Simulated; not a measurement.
# PrS2Rb, a composed functional: a self-consistent calculation at fixed positions

Program: an electronic-structure code (development build), plane waves with its own PAW datasets. The cell matches entry 4030792 of the Crystallography Open Database, at 1.006 times its volume per atom.

## Input

Lengths are in Å, energies in eV and positions fractional. Keys for the starting density, mixing and convergence are left out.

```yaml
crystal:
  lattice:
    - [4.229942, 0.0, 0.0]
    - [-2.114971, 3.663244, 0.0]
    - [-2.114971, 1.221081, 7.648499]
  atoms:
    - { symbol: Pr, position: [0.5, 0.5, 0.5] }
    - { symbol: S, position: [0.2329, 0.7671, 0.6987] }
    - { symbol: S, position: [0.7671, 0.2329, 0.3013] }
    - { symbol: Rb, position: [0.0, 0.0, 0.0] }
kpoints:
  mp_grid: { grid: [5, 5, 3], shift: [0.5, 0.5, 0.0] }
magnetization:
  spin_polarized: false
scf:
  occupations: { method: fermi_dirac }
  lower_state_search: standard
hamiltonian:
  pseudopotentials: { kind: paw }
  xc: { exchange: r2scan, correlation: pbe }
basis:
  ecutwfc: 500
```

## Result

- Free energy: -12044.4213 eV per cell, -3011.1053 eV per atom (its zero depends on the PAW datasets)
- Energy extrapolated to zero smearing: -12044.3032 eV per cell
- Valence electrons: 34
- k-points at the start of the run: 24
- Spin: not polarised

Electrons near each atom are the smooth valence density's integral over a sphere (radii in Å: Pr 1.40, S 1.32, Rb 1.40). The spheres may overlap, only waves up to 11 Å⁻¹ are summed, and the values aren't ionic charges.

| Atom | Electrons |
|---|---|
| Pr 1 | 10.31 |
| S 2 | 5.39 |
| S 3 | 5.39 |
| Rb 4 | 7.49 |

Long-wave Fourier components of the smooth valence density, as its integral over the cell times exp(-iG·r), in electrons:

| h k l | d, Å | Re | Im |
|---|---|---|---|
| 0 0 1 | 7.649 | -6.80 | 0.00 |
| 0 0 2 | 3.824 | 6.69 | 0.00 |
| 0 1 0 | 3.617 | -1.02 | 0.00 |
| 1 0 0 | 3.617 | -1.02 | 0.00 |
| 1 -1 -1 | 3.617 | -1.02 | 0.00 |
| 0 1 1 | 3.490 | 5.03 | 0.00 |
| 1 0 -1 | 3.490 | 5.03 | 0.00 |
| 1 -1 0 | 3.490 | 5.03 | 0.00 |
| 0 1 -1 | 3.087 | 15.3 | 0.00 |
| 1 0 1 | 3.087 | 15.3 | 0.00 |
| 1 -1 -2 | 3.087 | 15.3 | 0.00 |
| 0 1 2 | 2.863 | 1.21 | 0.00 |
| 1 0 -2 | 2.863 | 1.21 | 0.00 |
| 1 -1 1 | 2.863 | 1.21 | 0.00 |

This state isn't known to be the ground state.
